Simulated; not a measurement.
# Ta2Ga6, r2SCAN: a self-consistent calculation at fixed positions

Program: an electronic-structure code (development build), plane waves with its own PAW datasets. The cell is strained, with displaced atoms. It was generated, and needn't be a real material.

## Input

Lengths are in Å, energies in eV and positions fractional. Keys for the starting density, mixing and convergence are left out.

```yaml
crystal:
  lattice:
    - [-1.911818, 5.699952, 4.367769]
    - [3.705561, 0.014616, -0.070617]
    - [1.941049, 1.877605, -4.32574]
  atoms:
    - { symbol: Ta, position: [0.991209, 0.02078, 0.986634] }
    - { symbol: Ta, position: [0.504477, 0.990095, 0.510392] }
    - { symbol: Ga, position: [0.381387, 0.296485, 0.874165] }
    - { symbol: Ga, position: [0.861008, 0.271633, 0.349695] }
    - { symbol: Ga, position: [0.125447, 0.731044, 0.631463] }
    - { symbol: Ga, position: [0.632066, 0.747601, 0.141539] }
    - { symbol: Ga, position: [0.229786, 0.502312, 0.230912] }
    - { symbol: Ga, position: [0.759938, 0.479023, 0.774865] }
kpoints:
  mp_grid: { grid: [3, 5, 4], shift: [0.5, 0.5, 0.5] }
magnetization:
  spin_polarized: false
scf:
  occupations: { method: fermi_dirac }
  lower_state_search: "off"
hamiltonian:
  pseudopotentials: { kind: paw }
  xc: r2scan
basis:
  ecutwfc: 500
```

## Result

- Free energy: -42631.1197 eV per cell, -5328.8900 eV per atom (its zero depends on the PAW datasets)
- Energy extrapolated to zero smearing: -42631.0927 eV per cell
- Valence electrons: 104
- k-points at the start of the run: 30
- Spin: not polarised

Electrons near each atom are the smooth valence density's integral over a sphere (radii in Å: Ta 1.40, Ga 1.40). The spheres may overlap, only waves up to 11 Å⁻¹ are summed, and the values aren't ionic charges.

| Atom | Electrons |
|---|---|
| Ta 1 | 11.44 |
| Ta 2 | 11.23 |
| Ga 3 | 12.33 |
| Ga 4 | 12.41 |
| Ga 5 | 12.30 |
| Ga 6 | 12.40 |
| Ga 7 | 12.33 |
| Ga 8 | 12.53 |

Long-wave Fourier components of the smooth valence density, as its integral over the cell times exp(-iG·r), in electrons:

| h k l | d, Å | Re | Im |
|---|---|---|---|
| 1 0 0 | 6.963 | 1.51 | 2.43 |
| 0 0 1 | 4.546 | 3.73 | -0.15 |
| 1 0 -1 | 4.298 | -3.10 | 1.35 |
| 2 0 0 | 3.481 | -5.61 | -0.96 |
| 1 0 1 | 3.452 | 0.20 | 0.27 |
| 1 -1 -1 | 3.449 | -0.77 | 1.04 |
| 0 1 0 | 3.355 | -9.73 | -1.21 |
| 0 1 1 | 3.295 | -2.42 | -3.34 |
| 1 -1 0 | 3.233 | -3.46 | 2.80 |
| 2 0 -1 | 3.145 | 1.52 | -0.62 |
| 2 -1 -1 | 2.920 | -2.04 | 0.38 |
| 1 1 0 | 2.849 | 0.78 | 1.53 |
| 1 1 1 | 2.659 | -5.36 | 3.36 |
| 2 -1 0 | 2.638 | -5.87 | -1.68 |

This state isn't known to be the ground state.
